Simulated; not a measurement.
# ScSnRh2, PBE: a self-consistent calculation at fixed positions

Program: an electronic-structure code (development build), plane waves with its own PAW datasets. The cell is a known structure type with other elements put in, then strained and with its atoms displaced. It was generated, and needn't be a real material.

## Input

Lengths are in Å, energies in eV and positions fractional. Keys for the starting density, mixing and convergence are left out.

```yaml
crystal:
  lattice:
    - [-0.004394, 3.252663, 3.253553]
    - [3.235007, 0.00963, 3.23953]
    - [3.230708, 3.234341, 0.013929]
  atoms:
    - { symbol: Sc, position: [0.505854, 0.511319, 0.505178] }
    - { symbol: Sn, position: [0.009526, 0.026506, 0.98664] }
    - { symbol: Rh, position: [0.264031, 0.236393, 0.253884] }
    - { symbol: Rh, position: [0.781228, 0.716628, 0.743127] }
kpoints:
  mp_grid: { grid: [5, 5, 5], shift: [0.0, 0.0, 0.5] }
magnetization:
  spin_polarized: false
scf:
  occupations: { method: methfessel_paxton, width: 0.0174 }
  lower_state_search: "off"
hamiltonian:
  pseudopotentials: { kind: paw }
  xc: pbe
basis:
  ecutwfc: 420
```

## Result

- Free energy: -20968.9890 eV per cell, -5242.2472 eV per atom (its zero depends on the PAW datasets)
- Energy extrapolated to zero smearing: -20968.9889 eV per cell
- Valence electrons: 59
- k-points at the start of the run: 63
- Spin: not polarised

Electrons near each atom are the smooth valence density's integral over a sphere (radii in Å: Sc 1.40, Sn 1.40, Rh 1.40). The spheres may overlap, only waves up to 11 Å⁻¹ are summed, and the values aren't ionic charges.

| Atom | Electrons |
|---|---|
| Sc 1 | 9.74 |
| Sn 2 | 12.44 |
| Rh 3 | 16.30 |
| Rh 4 | 16.32 |

Long-wave Fourier components of the smooth valence density, as its integral over the cell times exp(-iG·r), in electrons:

| h k l | d, Å | Re | Im |
|---|---|---|---|
| 1 0 0 | 3.753 | 3.49 | -0.50 |
| 1 1 1 | 3.746 | 3.18 | -0.29 |
| 0 1 0 | 3.731 | 0.47 | -1.28 |
| 0 0 1 | 3.725 | 1.26 | 1.04 |
| 1 1 0 | 3.240 | -7.68 | -2.83 |
| 1 0 1 | 3.239 | -7.23 | 2.79 |
| 0 1 1 | 3.235 | -7.09 | -5.01 |
| 2 1 1 | 2.300 | 26.9 | -4.16 |
| 1 -1 0 | 2.292 | 26.3 | -3.78 |
| 1 0 -1 | 2.289 | 26.8 | -3.33 |
| 1 2 1 | 2.289 | 26.4 | -0.27 |
| 1 1 2 | 2.286 | 26.9 | -0.80 |
| 0 1 -1 | 2.280 | 26.6 | 0.52 |
| 2 0 1 | 1.959 | 0.24 | 0.50 |

This state isn't known to be the ground state.
